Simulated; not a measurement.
# Sb3PdNa4Ti4O2, r2SCAN: a self-consistent calculation at fixed positions

Program: an electronic-structure code (development build), plane waves with its own PAW datasets. The cell is a crystal's, with a point defect. It was generated, and needn't be a real material.

## Input

Lengths are in Å, energies in eV and positions fractional. Keys for the starting density, mixing and convergence are left out.

```yaml
crystal:
  lattice:
    - [0.001558, 8.249519, -0.001465]
    - [4.121276, 0.000779, -0.000491]
    - [2.062007, 2.064229, -8.221534]
  atoms:
    - { symbol: Sb, position: [0.052695, 0.127349, 0.751798] }
    - { symbol: Sb, position: [0.564098, 0.103041, 0.765564] }
    - { symbol: Sb, position: [0.441199, 0.880595, 0.246432] }
    - { symbol: Pd, position: [0.941742, 0.865372, 0.250012], spin: 1.0 }
    - { symbol: Na, position: [0.151737, 0.325868, 0.357839] }
    - { symbol: Na, position: [0.669791, 0.32962, 0.370619] }
    - { symbol: Na, position: [0.33511, 0.649782, 0.640534] }
    - { symbol: Na, position: [0.828285, 0.684125, 0.652521] }
    - { symbol: Ti, position: [0.254736, 0.987621, 0.998145], spin: -1.0 }
    - { symbol: Ti, position: [0.748103, 0.013429, 0.999065], spin: 1.0 }
    - { symbol: Ti, position: [0.992866, 0.489714, 0.997353], spin: -1.0 }
    - { symbol: Ti, position: [0.497539, 0.486724, 0.004966], spin: 1.0 }
    - { symbol: O, position: [0.249535, 0.501271, 0.995915] }
    - { symbol: O, position: [0.740899, 0.488331, 0.995567] }
kpoints:
  mp_grid: { grid: [3, 5, 3], shift: [0.0, 0.5, 0.0] }
magnetization:
  spin_polarized: true
scf:
  occupations: { method: fermi_dirac, width: 0.0907 }
hamiltonian:
  pseudopotentials: { kind: paw }
  xc: r2scan
total_charge: 1
basis:
  ecutwfc: 500
```

## Result

- Free energy: -43611.8841 eV per cell, -3115.1346 eV per atom (its zero depends on the PAW datasets)
- Energy extrapolated to zero smearing: -43611.8228 eV per cell
- Valence electrons: 158
- k-points at the start of the run: 23
- Spin: collinear
- Total spin moment of the cell: about 0.3 μB

Electrons near each atom are the smooth valence density's integral over a sphere (radii in Å: Sb 1.40, Pd 1.40, Na 1.40, Ti 1.40, O 0.95). The spheres may overlap, only waves up to 11 Å⁻¹ are summed, and the values aren't ionic charges. The spin moments are the program's own, from other spheres that don't overlap.

| Atom | Electrons | Spin moment, μB |
|---|---|---|
| Sb 1 | 13.25 | 0.01 |
| Sb 2 | 13.31 | -0.04 |
| Sb 3 | 13.25 | -0.04 |
| Pd 4 | 17.19 | -0.03 |
| Na 5 | 8.27 | -0.01 |
| Na 6 | 8.25 | -0.01 |
| Na 7 | 8.27 | 0.00 |
| Na 8 | 8.32 | 0.00 |
| Ti 9 | 10.95 | 0.39 |
| Ti 10 | 11.05 | -0.06 |
| Ti 11 | 10.87 | -0.56 |
| Ti 12 | 11.13 | 0.48 |
| O 13 | 5.75 | -0.01 |
| O 14 | 5.78 | 0.00 |

Long-wave Fourier components of the smooth valence density, as its integral over the cell times exp(-iG·r), in electrons:

| h k l | d, Å | Re | Im |
|---|---|---|---|
| 0 0 1 | 8.221 | 36.1 | -2.09 |
| 1 0 0 | 8.001 | 2.97 | 2.97 |
| 1 0 1 | 6.593 | -2.11 | -2.67 |
| 1 0 -1 | 5.142 | -1.62 | 3.20 |
| 0 0 2 | 4.111 | -7.72 | 2.87 |
| 1 0 2 | 4.083 | -6.80 | -1.03 |
| 2 0 1 | 4.001 | 11.2 | -3.07 |
| 2 0 0 | 4.000 | 10.8 | 2.29 |
| 0 1 1 | 3.998 | 12.5 | -2.89 |
| 0 1 0 | 3.997 | 9.38 | 1.45 |
| 1 1 1 | 3.664 | 2.25 | -0.89 |
| 1 -1 0 | 3.663 | 0.60 | 0.76 |
| 1 1 0 | 3.494 | 1.27 | 3.00 |
| 1 -1 -1 | 3.494 | 1.31 | 0.50 |

This state isn't known to be the ground state.
